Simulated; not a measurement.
# Ge4Sc4, PBE: a self-consistent calculation at fixed positions

Program: an electronic-structure code (development build), plane waves with its own PAW datasets. The cell is a known structure type with other elements put in, then strained and with its atoms displaced. It was generated, and needn't be a real material.

## Input

Lengths are in Å, energies in eV and positions fractional. Keys for the starting density, mixing and convergence are left out.

```yaml
crystal:
  lattice:
    - [6.998562, -0.08004, 0.074975]
    - [-0.043825, 3.766369, 0.043449]
    - [0.056843, 0.060163, 5.332169]
  atoms:
    - { symbol: Ge, position: [0.06396, 0.283904, 0.62185] }
    - { symbol: Ge, position: [0.439352, 0.666397, 0.139325] }
    - { symbol: Ge, position: [0.527777, 0.191348, 0.893426] }
    - { symbol: Ge, position: [0.975263, 0.732979, 0.347276] }
    - { symbol: Sc, position: [0.153236, 0.244008, 0.138974] }
    - { symbol: Sc, position: [0.332912, 0.777077, 0.657679] }
    - { symbol: Sc, position: [0.716081, 0.253558, 0.366246] }
    - { symbol: Sc, position: [0.839991, 0.722502, 0.910358] }
kpoints:
  mp_grid: { grid: [3, 5, 4], shift: [0.0, 0.5, 0.0] }
magnetization:
  spin_polarized: false
scf:
  occupations: { method: fermi_dirac }
  lower_state_search: "off"
hamiltonian:
  pseudopotentials: { kind: paw }
  xc: pbe
basis:
  ecutwfc: 420
```

## Result

- Free energy: -25726.9215 eV per cell, -3215.8652 eV per atom (its zero depends on the PAW datasets)
- Energy extrapolated to zero smearing: -25726.8433 eV per cell
- Valence electrons: 100
- k-points at the start of the run: 31
- Spin: not polarised

Electrons near each atom are the smooth valence density's integral over a sphere (radii in Å: Ge 1.40, Sc 1.40). The spheres may overlap, only waves up to 11 Å⁻¹ are summed, and the values aren't ionic charges.

| Atom | Electrons |
|---|---|
| Ge 1 | 13.42 |
| Ge 2 | 13.36 |
| Ge 3 | 13.39 |
| Ge 4 | 13.59 |
| Sc 5 | 9.97 |
| Sc 6 | 9.80 |
| Sc 7 | 9.71 |
| Sc 8 | 9.68 |

Long-wave Fourier components of the smooth valence density, as its integral over the cell times exp(-iG·r), in electrons:

| h k l | d, Å | Re | Im |
|---|---|---|---|
| 1 0 0 | 6.996 | 3.88 | -4.32 |
| 0 0 1 | 5.330 | 4.07 | -4.65 |
| 1 0 1 | 4.285 | -16.5 | -3.09 |
| 1 0 -1 | 4.196 | -22.6 | 5.28 |
| 0 1 0 | 3.765 | -4.96 | -0.81 |
| 2 0 0 | 3.498 | 19.1 | 2.31 |
| 1 -1 0 | 3.348 | -3.72 | 1.12 |
| 1 1 0 | 3.283 | -2.31 | 0.66 |
| 0 1 1 | 3.109 | 8.89 | 7.39 |
| 0 1 -1 | 3.042 | -8.00 | -4.08 |
| 2 0 1 | 2.954 | 3.78 | 4.00 |
| 2 0 -1 | 2.896 | 2.86 | 5.44 |
| 1 -1 -1 | 2.848 | 9.55 | 2.02 |
| 1 1 1 | 2.834 | -2.99 | -3.55 |

This state isn't known to be the ground state.
